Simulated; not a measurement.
# AuEu3O6, PBE +U: a self-consistent calculation at fixed positions

Program: an electronic-structure code (development build), plane waves with its own PAW datasets. The cell is strained, with displaced atoms. It was generated, and needn't be a real material.

## Input

Lengths are in Å, energies in eV and positions fractional. Keys for the starting density, mixing and convergence are left out.

```yaml
crystal:
  lattice:
    - [3.67325, 0.00547, -0.006423]
    - [-0.080083, 5.532076, 0.005365]
    - [-1.584214, -0.122588, 6.821292]
  symmetry: { detect: false, time_reversal: true }
  atoms:
    - { symbol: Au, position: [0.003261, 0.000816, 0.008601] }
    - { symbol: Eu, position: [0.365637, 0.467426, 0.241583], spin: 7.0 }
    - { symbol: Eu, position: [0.628806, 0.525591, 0.762988], spin: 7.0 }
    - { symbol: O, position: [0.175414, 0.311569, 0.875549] }
    - { symbol: O, position: [0.835793, 0.698268, 0.115519] }
    - { symbol: O, position: [0.468922, 0.747051, 0.46986] }
    - { symbol: O, position: [0.509829, 0.270275, 0.512106] }
    - { symbol: O, position: [0.121915, 0.783683, 0.79476] }
    - { symbol: O, position: [0.87675, 0.197971, 0.210219] }
    - { symbol: Eu, position: [0.995068, 0.000835, 0.501891], spin: 7.0 }
kpoints:
  mp_grid: { grid: [5, 3, 3], shift: [0.0, 0.5, 0.5] }
magnetization:
  spin_polarized: true
scf:
  occupations: { method: fermi_dirac }
  lower_state_search: standard
hamiltonian:
  pseudopotentials: { kind: paw }
  xc: pbe
  hubbard:
    projectors: all-electron-atomic
    sites: [{ species: Eu, l: f, u: 8.04, j: 0.79 }]
basis:
  ecutwfc: 420
```

## Result

- Free energy: -42857.6545 eV per cell, -4285.7655 eV per atom (its zero depends on the PAW datasets)
- Energy extrapolated to zero smearing: -42857.6545 eV per cell
- Valence electrons: 106
- k-points at the start of the run: 23
- Spin: collinear
- Total spin moment of the cell: about 6.0 μB

Electrons near each atom are the smooth valence density's integral over a sphere (radii in Å: Au 1.40, Eu 1.40, O 0.95). The spheres may overlap, only waves up to 11 Å⁻¹ are summed, and the values aren't ionic charges. The spin moments are the program's own, from other spheres that don't overlap.

| Atom | Electrons | Spin moment, μB |
|---|---|---|
| Au 1 | 18.25 | 0.00 |
| Eu 2 | 14.88 | -5.79 |
| Eu 3 | 14.83 | 5.81 |
| O 4 | 5.65 | -0.02 |
| O 5 | 5.68 | 0.01 |
| O 6 | 5.75 | -0.02 |
| O 7 | 5.78 | -0.02 |
| O 8 | 5.72 | -0.03 |
| O 9 | 5.78 | 0.00 |
| Eu 10 | 14.74 | 5.87 |

Long-wave Fourier components of the smooth valence density, as its integral over the cell times exp(-iG·r), in electrons:

| h k l | d, Å | Re | Im |
|---|---|---|---|
| 0 0 1 | 6.819 | 4.22 | -1.23 |
| 0 1 0 | 5.531 | 1.06 | -0.39 |
| 0 1 -1 | 4.331 | 5.58 | 2.15 |
| 0 1 1 | 4.261 | -6.63 | -1.10 |
| 1 0 0 | 3.576 | 11.0 | -1.04 |
| 1 0 -1 | 3.514 | 20.0 | 0.56 |
| 0 0 2 | 3.409 | 3.94 | 0.36 |
| 1 -1 0 | 3.026 | 37.7 | 0.25 |
| 1 1 0 | 2.981 | 31.7 | 1.44 |
| 1 -1 -1 | 2.976 | -9.03 | -0.12 |
| 1 1 -1 | 2.956 | -14.9 | 0.35 |
| 0 1 -2 | 2.924 | 34.7 | 2.91 |
| 1 0 1 | 2.906 | 12.0 | -0.12 |
| 0 1 2 | 2.881 | 36.6 | -1.79 |

This state isn't known to be the ground state.
